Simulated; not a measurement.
# PbBiO2Cl2, r2SCAN: a self-consistent calculation at fixed positions

Program: an electronic-structure code (development build), plane waves with its own PAW datasets. The cell is a crystal's, with a point defect. It was generated, and needn't be a real material.

## Input

Lengths are in Å, energies in eV and positions fractional. Keys for the starting density, mixing and convergence are left out.

```yaml
crystal:
  lattice:
    - [3.853682, 0.023992, -0.001977]
    - [0.023992, 3.9751, 0.011229]
    - [-0.003745, 0.021274, 7.420767]
  atoms:
    - { symbol: Pb, position: [0.967826, 0.520452, 0.151919] }
    - { symbol: Bi, position: [0.490879, 0.031417, 0.830034] }
    - { symbol: O, position: [0.01174, 0.982284, 0.014764] }
    - { symbol: O, position: [0.499232, 0.51449, 0.001605] }
    - { symbol: Cl, position: [0.968581, 0.518937, 0.639075] }
    - { symbol: Cl, position: [0.490476, 0.979031, 0.345896] }
kpoints:
  mp_grid: { grid: [5, 5, 3], shift: [0.5, 0.5, 0.5] }
magnetization:
  spin_polarized: false
scf:
  occupations: { method: methfessel_paxton, width: 0.0433 }
  lower_state_search: "off"
hamiltonian:
  pseudopotentials: { kind: paw }
  xc: r2scan
basis:
  ecutwfc: 500
```

## Result

- Free energy: -27637.5378 eV per cell, -4606.2563 eV per atom (its zero depends on the PAW datasets)
- Energy extrapolated to zero smearing: -27637.5377 eV per cell
- Valence electrons: 55
- k-points at the start of the run: 38
- Spin: not polarised

Electrons near each atom are the smooth valence density's integral over a sphere (radii in Å: Pb 1.40, Bi 1.40, O 0.95, Cl 1.28). The spheres may overlap, only waves up to 11 Å⁻¹ are summed, and the values aren't ionic charges.

| Atom | Electrons |
|---|---|
| Pb 1 | 12.01 |
| Bi 2 | 12.52 |
| O 3 | 5.70 |
| O 4 | 5.70 |
| Cl 5 | 6.20 |
| Cl 6 | 6.15 |

Long-wave Fourier components of the smooth valence density, as its integral over the cell times exp(-iG·r), in electrons:

| h k l | d, Å | Re | Im |
|---|---|---|---|
| 0 0 1 | 7.421 | 17.2 | 0.45 |
| 0 1 0 | 3.975 | 0.37 | 1.48 |
| 1 0 0 | 3.853 | -0.75 | 1.52 |
| 0 0 2 | 3.710 | -0.54 | -1.73 |
| 0 1 1 | 3.512 | 2.19 | 7.65 |
| 0 1 -1 | 3.495 | -2.86 | -7.37 |
| 1 0 -1 | 3.421 | -0.73 | 8.25 |
| 1 0 1 | 3.418 | 1.12 | -8.33 |
| 1 1 0 | 2.784 | -11.6 | -0.56 |
| 1 -1 0 | 2.750 | -10.9 | -5.07 |
| 0 1 2 | 2.720 | -0.06 | 18.2 |
| 0 1 -2 | 2.705 | -4.04 | -15.9 |
| 1 0 -2 | 2.674 | -0.25 | 17.5 |
| 1 0 2 | 2.671 | 4.19 | -18.6 |

This state isn't known to be the ground state.
